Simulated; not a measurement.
# Ag2, r2SCAN: a self-consistent calculation at fixed positions

Program: an electronic-structure code (development build), plane waves with its own PAW datasets. The cell is a crystal's, with a point defect. It was generated, and needn't be a real material.

## Input

Lengths are in Å, energies in eV and positions fractional. Keys for the starting density, mixing and convergence are left out.

```yaml
crystal:
  lattice:
    - [-0.022021, 3.684983, -0.016251]
    - [3.749576, -0.022021, -0.000164]
    - [1.863982, 1.851748, -4.653001]
  atoms:
    - { symbol: Ag, position: [0.305202, 0.424791, 0.331474] }
    - { symbol: Ag, position: [0.568647, 0.736317, 0.631474] }
kpoints:
  mp_grid: { grid: [5, 5, 4], shift: [0.5, 0.5, 0.5] }
magnetization:
  spin_polarized: false
scf:
  occupations: { method: fermi_dirac }
  lower_state_search: "off"
hamiltonian:
  pseudopotentials: { kind: paw }
  xc: r2scan
basis:
  ecutwfc: 500
```

## Result

- Free energy: -15206.1246 eV per cell, -7603.0623 eV per atom (its zero depends on the PAW datasets)
- Energy extrapolated to zero smearing: -15206.1058 eV per cell
- Valence electrons: 38
- k-points at the start of the run: 50
- Spin: not polarised

Electrons near each atom are the smooth valence density's integral over a sphere (radii in Å: Ag 1.40). The spheres may overlap, only waves up to 11 Å⁻¹ are summed, and the values aren't ionic charges.

| Atom | Electrons |
|---|---|
| Ag 1 | 17.87 |
| Ag 2 | 17.87 |

Long-wave Fourier components of the smooth valence density, as its integral over the cell times exp(-iG·r), in electrons:

| h k l | d, Å | Re | Im |
|---|---|---|---|
| 0 0 1 | 4.645 | -18.5 | -2.16 |
| 0 1 1 | 3.477 | -8.75 | 3.59 |
| 0 1 0 | 3.477 | -13.5 | 7.50 |
| 1 0 1 | 3.435 | -4.68 | -2.63 |
| 1 0 0 | 3.415 | -17.1 | -7.17 |
| 1 -1 0 | 2.644 | 14.0 | 17.8 |
| 1 1 1 | 2.613 | 20.9 | 0.14 |
| 0 1 2 | 2.388 | 19.3 | -5.40 |
| 0 1 -1 | 2.387 | 16.9 | -12.1 |
| 1 0 2 | 2.381 | 15.2 | 11.1 |
| 1 0 -1 | 2.360 | 19.6 | 5.65 |
| 0 0 2 | 2.322 | -5.99 | -1.42 |
| 1 -1 1 | 2.304 | -7.38 | -12.0 |
| 1 -1 -1 | 2.292 | -6.45 | -6.46 |

This state isn't known to be the ground state.
